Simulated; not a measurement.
# PrPd3, PBE: a self-consistent calculation at fixed positions

Program: an electronic-structure code (development build), plane waves with its own PAW datasets. The cell is strained, with displaced atoms. It was generated, and needn't be a real material.

## Input

Lengths are in Å, energies in eV and positions fractional. Keys for the starting density, mixing and convergence are left out.

```yaml
crystal:
  lattice:
    - [4.216823, -0.018103, -0.035205]
    - [-0.018103, 4.221037, 0.00194]
    - [-0.035205, 0.00194, 4.2095]
  atoms:
    - { symbol: Pr, position: [0.012183, 0.9751, 0.007309] }
    - { symbol: Pd, position: [0.971058, 0.486467, 0.488837] }
    - { symbol: Pd, position: [0.478529, 0.966368, 0.518204] }
    - { symbol: Pd, position: [0.532176, 0.515288, 0.018047] }
kpoints:
  mp_grid: { grid: [4, 4, 4], shift: [0.0, 0.0, 0.5] }
magnetization:
  spin_polarized: false
scf:
  occupations: { method: fermi_dirac }
  lower_state_search: "off"
hamiltonian:
  pseudopotentials: { kind: paw }
  xc: pbe
basis:
  ecutwfc: 420
```

## Result

- Free energy: -27855.5763 eV per cell, -6963.8941 eV per atom (its zero depends on the PAW datasets)
- Energy extrapolated to zero smearing: -27855.3590 eV per cell
- Valence electrons: 67
- k-points at the start of the run: 32
- Spin: not polarised

Electrons near each atom are the smooth valence density's integral over a sphere (radii in Å: Pr 1.40, Pd 1.40). The spheres may overlap, only waves up to 11 Å⁻¹ are summed, and the values aren't ionic charges.

| Atom | Electrons |
|---|---|
| Pr 1 | 10.54 |
| Pd 2 | 17.26 |
| Pd 3 | 17.25 |
| Pd 4 | 17.28 |

Long-wave Fourier components of the smooth valence density, as its integral over the cell times exp(-iG·r), in electrons:

| h k l | d, Å | Re | Im |
|---|---|---|---|
| 0 1 0 | 4.221 | -6.47 | 4.45 |
| 1 0 0 | 4.216 | -6.01 | 2.91 |
| 0 0 1 | 4.209 | -6.15 | -1.36 |
| 1 0 -1 | 3.004 | -6.32 | 2.48 |
| 1 -1 0 | 2.996 | -6.19 | -2.78 |
| 0 1 1 | 2.982 | -5.92 | 3.73 |
| 0 1 -1 | 2.979 | -5.57 | -2.60 |
| 1 1 0 | 2.970 | -5.50 | -9.93 |
| 1 0 1 | 2.954 | -5.16 | 0.28 |
| 1 -1 -1 | 2.455 | 32.8 | -0.04 |
| 1 1 -1 | 2.440 | 31.2 | 4.83 |
| 1 -1 1 | 2.426 | 31.7 | -3.34 |
| 1 1 1 | 2.414 | 30.6 | 1.63 |
| 0 2 0 | 2.111 | 25.7 | 3.96 |

This state isn't known to be the ground state.
